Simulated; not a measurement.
# S4BiP, PBE: a self-consistent calculation at fixed positions

Program: an electronic-structure code (development build), plane waves with its own PAW datasets. The cell is a known structure type with other elements put in, then strained and with its atoms displaced. It was generated, and needn't be a real material.

## Input

Lengths are in Å, energies in eV and positions fractional. Keys for the starting density, mixing and convergence are left out.

```yaml
crystal:
  lattice:
    - [0.066683, 5.78966, 0.151901]
    - [5.682898, 0.066683, -0.083824]
    - [2.942306, 2.805824, -4.474606]
  atoms:
    - { symbol: S, position: [0.357524, 0.44911, 0.743606] }
    - { symbol: S, position: [0.575143, 0.09779, 0.255249] }
    - { symbol: S, position: [0.867885, 0.833125, 0.743238] }
    - { symbol: S, position: [0.174884, 0.632212, 0.261941] }
    - { symbol: Bi, position: [0.000178, 0.972306, 0.024102] }
    - { symbol: P, position: [0.254568, 0.751154, 0.505495] }
kpoints:
  mp_grid: { grid: [4, 4, 4], shift: [0.0, 0.0, 0.0] }
magnetization:
  spin_polarized: false
scf:
  occupations: { method: tetrahedron }
  lower_state_search: "off"
hamiltonian:
  pseudopotentials: { kind: paw }
  xc: pbe
basis:
  ecutwfc: 420
```

## Result

- Free energy: -16759.7409 eV per cell, -2793.2902 eV per atom (its zero depends on the PAW datasets)
- Valence electrons: 44
- k-points at the start of the run: 36
- Spin: not polarised

Electrons near each atom are the smooth valence density's integral over a sphere (radii in Å: S 1.32, Bi 1.40, P 1.39). The spheres may overlap, only waves up to 11 Å⁻¹ are summed, and the values aren't ionic charges.

| Atom | Electrons |
|---|---|
| S 1 | 5.62 |
| S 2 | 5.45 |
| S 3 | 5.28 |
| S 4 | 5.55 |
| Bi 5 | 12.99 |
| P 6 | 5.52 |

Long-wave Fourier components of the smooth valence density, as its integral over the cell times exp(-iG·r), in electrons:

| h k l | d, Å | Re | Im |
|---|---|---|---|
| 1 0 0 | 4.989 | 9.52 | -5.37 |
| 0 1 1 | 4.872 | 9.52 | -5.83 |
| 1 0 1 | 4.750 | 9.41 | 3.81 |
| 0 1 0 | 4.739 | 9.58 | 8.10 |
| 0 0 1 | 4.502 | 6.80 | -1.45 |
| 1 1 1 | 4.102 | 7.21 | 0.37 |
| 1 -1 0 | 4.003 | 6.76 | 0.08 |
| 1 -1 -1 | 3.083 | 10.5 | -10.7 |
| 1 1 0 | 3.057 | 9.49 | 11.3 |
| 1 1 2 | 3.008 | 9.56 | -10.9 |
| 1 -1 1 | 2.908 | 8.27 | 6.73 |
| 2 0 1 | 2.891 | 0.22 | -2.09 |
| 0 2 1 | 2.840 | 0.76 | 1.65 |
| 1 0 -1 | 2.725 | 7.83 | 1.26 |

This state isn't known to be the ground state.
